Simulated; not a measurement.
# S3Sc2Si4, r2SCAN: a self-consistent calculation at fixed positions

Program: an electronic-structure code (development build), plane waves with its own PAW datasets. The cell is a stack of two films. It was generated, and needn't be a real material.

## Input

Lengths are in Å, energies in eV and positions fractional. Keys for the starting density, mixing and convergence are left out.

```yaml
crystal:
  lattice:
    - [3.978236, 0.000805, -0.000194]
    - [-1.019463, -3.597529, -0.000235]
    - [-0.000565, 0.000917, 11.576305]
  atoms:
    - { symbol: S, position: [0.026058, 0.362163, 0.202175] }
    - { symbol: S, position: [0.243451, 0.138228, 0.334792] }
    - { symbol: S, position: [0.794956, 0.926101, 0.066192] }
    - { symbol: Sc, position: [0.632599, 0.464557, 0.485318] }
    - { symbol: Sc, position: [0.639623, 0.982256, 0.760279] }
    - { symbol: Si, position: [0.124169, 0.454578, 0.661569] }
    - { symbol: Si, position: [0.133088, 0.962437, 0.936148] }
    - { symbol: Si, position: [0.14197, 0.974485, 0.572912] }
    - { symbol: Si, position: [0.127767, 0.470823, 0.846644] }
kpoints:
  mp_grid: { grid: [5, 5, 2], shift: [0.5, 0.5, 0.5] }
magnetization:
  spin_polarized: false
scf:
  occupations: { method: methfessel_paxton, width: 0.0279 }
  lower_state_search: "off"
hamiltonian:
  pseudopotentials: { kind: paw }
  xc: r2scan
basis:
  ecutwfc: 500
```

## Result

- Free energy: -9553.7741 eV per cell, -1061.5305 eV per atom (its zero depends on the PAW datasets)
- Energy extrapolated to zero smearing: -9553.7740 eV per cell
- Valence electrons: 56
- k-points at the start of the run: 25
- Spin: not polarised

Electrons near each atom are the smooth valence density's integral over a sphere (radii in Å: S 1.32, Sc 1.40, Si 1.40). The spheres may overlap, only waves up to 11 Å⁻¹ are summed, and the values aren't ionic charges.

| Atom | Electrons |
|---|---|
| S 1 | 5.35 |
| S 2 | 5.48 |
| S 3 | 5.45 |
| Sc 4 | 9.67 |
| Sc 5 | 9.85 |
| Si 6 | 4.26 |
| Si 7 | 4.15 |
| Si 8 | 3.99 |
| Si 9 | 4.19 |

Long-wave Fourier components of the smooth valence density, as its integral over the cell times exp(-iG·r), in electrons:

| h k l | d, Å | Re | Im |
|---|---|---|---|
| 0 0 1 | 11.576 | -5.52 | 6.11 |
| 0 0 2 | 5.788 | -1.77 | 0.62 |
| 0 0 3 | 3.859 | -6.47 | -6.45 |
| 1 0 0 | 3.827 | -0.31 | 5.22 |
| 1 0 -1 | 3.634 | 10.6 | 4.45 |
| 1 0 1 | 3.634 | 2.22 | -5.21 |
| 0 1 0 | 3.597 | 3.16 | -4.58 |
| 0 1 -1 | 3.435 | 12.3 | -1.78 |
| 0 1 1 | 3.435 | 3.64 | 9.03 |
| 1 0 -2 | 3.193 | -4.28 | 6.13 |
| 1 0 2 | 3.192 | 1.05 | -0.53 |
| 1 -1 0 | 3.073 | 2.15 | 2.38 |
| 0 1 -2 | 3.055 | -9.51 | 1.45 |
| 0 1 2 | 3.055 | -6.19 | 2.15 |

This state isn't known to be the ground state.
